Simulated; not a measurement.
# Hf6Au3, PBE: a self-consistent calculation at fixed positions

Program: an electronic-structure code (development build), plane waves with its own PAW datasets. The cell is a slab in vacuum. It was generated, and needn't be a real material.

## Input

Lengths are in Å, energies in eV and positions fractional. Keys for the starting density, mixing and convergence are left out.

```yaml
crystal:
  lattice:
    - [4.558342, 0.0, 0.0]
    - [2.4215, -5.778871, 0.0]
    - [0.0, 0.0, 16.604211]
  atoms:
    - { symbol: Hf, position: [0.577511, 0.290466, 0.063716] }
    - { symbol: Hf, position: [0.084278, 0.274146, 0.205294] }
    - { symbol: Hf, position: [0.580155, 0.270849, 0.338886] }
    - { symbol: Hf, position: [0.908092, 0.685064, 0.06296] }
    - { symbol: Hf, position: [0.386012, 0.654403, 0.205869] }
    - { symbol: Hf, position: [0.866132, 0.62728, 0.3432] }
    - { symbol: Au, position: [0.281055, 0.00697, 0.058739] }
    - { symbol: Au, position: [0.727575, 0.971608, 0.196327] }
    - { symbol: Au, position: [0.204058, 0.963278, 0.336621] }
kpoints:
  mp_grid: { grid: [4, 3, 1], shift: [0.5, 0.0, 0.0] }
magnetization:
  spin_polarized: false
scf:
  occupations: { method: fermi_dirac }
  lower_state_search: "off"
hamiltonian:
  pseudopotentials: { kind: paw }
  xc: pbe
basis:
  ecutwfc: 420
```

## Result

- Free energy: -133773.3386 eV per cell, -14863.7043 eV per atom (its zero depends on the PAW datasets)
- Energy extrapolated to zero smearing: -133773.1443 eV per cell
- Valence electrons: 213
- k-points at the start of the run: 6
- Spin: not polarised

Electrons near each atom are the smooth valence density's integral over a sphere (radii in Å: Hf 1.40, Au 1.40). The spheres may overlap, only waves up to 11 Å⁻¹ are summed, and the values aren't ionic charges.

| Atom | Electrons |
|---|---|
| Hf 1 | 23.89 |
| Hf 2 | 23.96 |
| Hf 3 | 23.90 |
| Hf 4 | 23.81 |
| Hf 5 | 23.93 |
| Hf 6 | 23.84 |
| Au 7 | 17.95 |
| Au 8 | 18.07 |
| Au 9 | 17.94 |

Long-wave Fourier components of the smooth valence density, as its integral over the cell times exp(-iG·r), in electrons:

| h k l | d, Å | Re | Im |
|---|---|---|---|
| 0 0 1 | 16.604 | 47.5 | -152 |
| 0 0 2 | 8.302 | -36.6 | -23.7 |
| 0 1 0 | 5.779 | -1.42 | -5.24 |
| 0 0 3 | 5.535 | 37.4 | -25.1 |
| 0 1 1 | 5.458 | 0.62 | 1.71 |
| 0 1 -1 | 5.458 | 8.52 | -3.36 |
| 0 1 2 | 4.743 | 3.48 | -3.24 |
| 0 1 -2 | 4.743 | 3.09 | 6.08 |
| 1 1 0 | 4.275 | -5.40 | 7.85 |
| 1 0 0 | 4.204 | -3.77 | 8.00 |
| 0 0 4 | 4.151 | -13.7 | -47.8 |
| 1 1 1 | 4.140 | -4.44 | 8.83 |
| 1 1 -1 | 4.140 | -5.28 | 7.62 |
| 1 0 1 | 4.076 | -0.92 | -0.88 |

This state isn't known to be the ground state.
